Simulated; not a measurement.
# Se2K3NaO8, a composed functional: a self-consistent calculation at fixed positions

Program: an electronic-structure code (development build), plane waves with its own PAW datasets. The cell is a slab in vacuum. It was generated, and needn't be a real material.

## Input

Lengths are in Å, energies in eV and positions fractional. Keys for the starting density, mixing and convergence are left out.

```yaml
crystal:
  lattice:
    - [5.840849, 0.0, 0.0]
    - [-0.110325, -7.256835, 0.0]
    - [0.0, 0.0, 14.57281]
  atoms:
    - { symbol: Se, position: [0.241909, 0.273753, 0.059947] }
    - { symbol: Se, position: [0.239144, 0.728337, 0.301613] }
    - { symbol: K, position: [0.241686, 0.826046, 0.059163] }
    - { symbol: K, position: [0.241617, 0.179854, 0.301841] }
    - { symbol: K, position: [0.747327, 0.502821, 0.182674] }
    - { symbol: Na, position: [0.746024, 0.995052, 0.183461] }
    - { symbol: O, position: [0.251919, 0.486613, 0.059142] }
    - { symbol: O, position: [0.232519, 0.50775, 0.305302] }
    - { symbol: O, position: [0.744132, 0.197578, 0.31834] }
    - { symbol: O, position: [0.461031, 0.195042, 0.116763] }
    - { symbol: O, position: [0.020227, 0.197968, 0.116892] }
    - { symbol: O, position: [0.016885, 0.800467, 0.247638] }
    - { symbol: O, position: [0.747292, 0.800071, 0.049213] }
    - { symbol: O, position: [0.463428, 0.804228, 0.248053] }
kpoints:
  mp_grid: { grid: [3, 3, 1], shift: [0.5, 0.0, 0.0] }
magnetization:
  spin_polarized: false
scf:
  occupations: { method: fermi_dirac }
  lower_state_search: "off"
hamiltonian:
  pseudopotentials: { kind: paw }
  xc: { exchange: r2scan, correlation: pbesol }
basis:
  ecutwfc: 500
```

## Result

- Free energy: -21644.1601 eV per cell, -1546.0114 eV per atom (its zero depends on the PAW datasets)
- Energy extrapolated to zero smearing: -21643.8211 eV per cell
- Valence electrons: 116
- k-points at the start of the run: 5
- Spin: not polarised

Electrons near each atom are the smooth valence density's integral over a sphere (radii in Å: Se 1.40, K 1.40, Na 1.40, O 0.95). The spheres may overlap, only waves up to 11 Å⁻¹ are summed, and the values aren't ionic charges.

| Atom | Electrons |
|---|---|
| Se 1 | 17.97 |
| Se 2 | 17.84 |
| K 3 | 7.84 |
| K 4 | 7.85 |
| K 5 | 7.82 |
| Na 6 | 8.34 |
| O 7 | 5.95 |
| O 8 | 5.86 |
| O 9 | 5.31 |
| O 10 | 5.82 |
| O 11 | 5.83 |
| O 12 | 5.85 |
| O 13 | 5.32 |
| O 14 | 5.84 |

Long-wave Fourier components of the smooth valence density, as its integral over the cell times exp(-iG·r), in electrons:

| h k l | d, Å | Re | Im |
|---|---|---|---|
| 0 0 1 | 14.573 | 37.7 | -82.9 |
| 0 0 2 | 7.286 | -21.9 | -24.9 |
| 0 1 0 | 7.257 | 2.96 | 0.11 |
| 0 1 1 | 6.496 | 6.35 | -13.2 |
| 0 1 -1 | 6.496 | -3.32 | -6.48 |
| 1 0 0 | 5.840 | 2.57 | -30.6 |
| 1 0 1 | 5.421 | -16.9 | -10.2 |
| 1 0 -1 | 5.421 | 17.4 | -6.49 |
| 0 1 2 | 5.142 | -15.8 | -19.1 |
| 0 1 -2 | 5.142 | 8.84 | -11.3 |
| 0 0 3 | 4.858 | 20.3 | -5.39 |
| 1 -1 0 | 4.584 | 0.12 | 11.3 |
| 1 0 2 | 4.557 | 5.28 | -5.14 |
| 1 0 -2 | 4.557 | -6.50 | -6.07 |

This state isn't known to be the ground state.
